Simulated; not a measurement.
# ScPd, PBE: a self-consistent calculation at fixed positions

Program: an electronic-structure code (development build), plane waves with its own PAW datasets. The cell is a crystal's, with a point defect. It was generated, and needn't be a real material.

## Input

Lengths are in Å, energies in eV and positions fractional. Keys for the starting density, mixing and convergence are left out.

```yaml
crystal:
  lattice:
    - [3.357152, 0.022128, -0.028759]
    - [0.022128, 3.338387, -0.064213]
    - [-0.028759, -0.064213, 3.264407]
  atoms:
    - { symbol: Sc, position: [0.022047, 0.990258, 0.992428] }
    - { symbol: Pd, position: [0.500229, 0.506327, 0.514523] }
kpoints:
  mp_grid: { grid: [5, 5, 6], shift: [0.5, 0.5, 0.0] }
magnetization:
  spin_polarized: false
scf:
  occupations: { method: fermi_dirac, width: 0.0199 }
  lower_state_search: "off"
hamiltonian:
  pseudopotentials: { kind: paw }
  xc: pbe
basis:
  ecutwfc: 420
```

## Result

- Free energy: -9110.5168 eV per cell, -4555.2584 eV per atom (its zero depends on the PAW datasets)
- Energy extrapolated to zero smearing: -9110.5165 eV per cell
- Valence electrons: 29
- k-points at the start of the run: 76
- Spin: not polarised

Electrons near each atom are the smooth valence density's integral over a sphere (radii in Å: Sc 1.40, Pd 1.40). The spheres may overlap, only waves up to 11 Å⁻¹ are summed, and the values aren't ionic charges.

| Atom | Electrons |
|---|---|
| Sc 1 | 9.55 |
| Pd 2 | 17.34 |

Long-wave Fourier components of the smooth valence density, as its integral over the cell times exp(-iG·r), in electrons:

| h k l | d, Å | Re | Im |
|---|---|---|---|
| 1 0 0 | 3.357 | -5.86 | -0.94 |
| 0 1 0 | 3.336 | -5.77 | 0.93 |
| 0 0 1 | 3.262 | -5.66 | 1.46 |
| 1 1 0 | 2.381 | 14.3 | -0.77 |
| 0 1 -1 | 2.379 | 14.3 | 0.55 |
| 1 0 -1 | 2.360 | 14.0 | -0.09 |
| 1 -1 0 | 2.351 | 14.0 | -0.63 |
| 1 0 1 | 2.320 | 13.8 | -1.27 |
| 0 1 1 | 2.289 | 13.5 | -0.64 |
| 1 1 -1 | 1.961 | -3.12 | -0.85 |
| 1 -1 1 | 1.922 | -3.02 | -0.22 |
| 1 -1 -1 | 1.894 | -2.97 | -1.79 |
| 1 1 1 | 1.888 | -2.84 | 0.77 |
| 2 0 0 | 1.678 | 8.34 | -0.84 |

This state isn't known to be the ground state.
